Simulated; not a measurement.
# Se4Si2Tl2, PBE: a self-consistent calculation at fixed positions

Program: an electronic-structure code (development build), plane waves with its own PAW datasets. The cell is a known structure type with other elements put in, then strained and with its atoms displaced. It was generated, and needn't be a real material.

## Input

Lengths are in Å, energies in eV and positions fractional. Keys for the starting density, mixing and convergence are left out.

```yaml
crystal:
  lattice:
    - [4.0395, -0.001582, -0.002054]
    - [-0.001703, 4.309073, -0.017496]
    - [-0.005896, -0.046656, 11.540093]
  atoms:
    - { symbol: Se, position: [0.015069, 0.498026, 0.273195] }
    - { symbol: Se, position: [0.50361, 0.50076, 0.771424] }
    - { symbol: Se, position: [0.008554, 0.505263, 0.729364] }
    - { symbol: Se, position: [0.500436, 0.497143, 0.229357] }
    - { symbol: Si, position: [0.001605, 0.995288, 0.998835] }
    - { symbol: Si, position: [0.505441, 0.000228, 0.499257] }
    - { symbol: Tl, position: [0.492633, 0.504484, 0.999042] }
    - { symbol: Tl, position: [0.014745, 0.495882, 0.496411] }
kpoints:
  mp_grid: { grid: [5, 4, 2], shift: [0.0, 0.5, 0.5] }
magnetization:
  spin_polarized: false
scf:
  occupations: { method: fermi_dirac, width: 0.0149 }
  lower_state_search: "off"
hamiltonian:
  pseudopotentials: { kind: paw }
  xc: pbe
total_charge: 2
basis:
  ecutwfc: 420
```

## Result

- Free energy: -46041.0856 eV per cell, -5755.1357 eV per atom (its zero depends on the PAW datasets)
- Energy extrapolated to zero smearing: -46041.0792 eV per cell
- Valence electrons: 96
- k-points at the start of the run: 20
- Spin: not polarised

Electrons near each atom are the smooth valence density's integral over a sphere (radii in Å: Se 1.40, Si 1.40, Tl 1.40). The spheres may overlap, only waves up to 11 Å⁻¹ are summed, and the values aren't ionic charges.

| Atom | Electrons |
|---|---|
| Se 1 | 15.59 |
| Se 2 | 15.57 |
| Se 3 | 15.55 |
| Se 4 | 15.56 |
| Si 5 | 2.61 |
| Si 6 | 2.61 |
| Tl 7 | 11.31 |
| Tl 8 | 11.31 |

Long-wave Fourier components of the smooth valence density, as its integral over the cell times exp(-iG·r), in electrons:

| h k l | d, Å | Re | Im |
|---|---|---|---|
| 0 0 1 | 11.540 | -0.17 | -0.17 |
| 0 0 2 | 5.770 | -27.6 | 1.24 |
| 0 1 0 | 4.309 | -66.2 | 0.17 |
| 0 1 -1 | 4.048 | 0.99 | 0.35 |
| 1 0 0 | 4.040 | -0.10 | -2.75 |
| 0 1 1 | 4.026 | -0.72 | 0.62 |
| 0 0 3 | 3.847 | 0.39 | -0.57 |
| 1 0 -1 | 3.814 | -19.7 | 0.76 |
| 1 0 1 | 3.811 | -21.2 | 0.48 |
| 0 1 -2 | 3.466 | 31.9 | 0.86 |
| 0 1 2 | 3.439 | 32.0 | -0.92 |
| 1 0 -2 | 3.311 | -0.03 | -0.17 |
| 1 0 2 | 3.308 | 0.23 | 0.82 |
| 1 -1 0 | 2.948 | 0.09 | 2.28 |

This state isn't known to be the ground state.
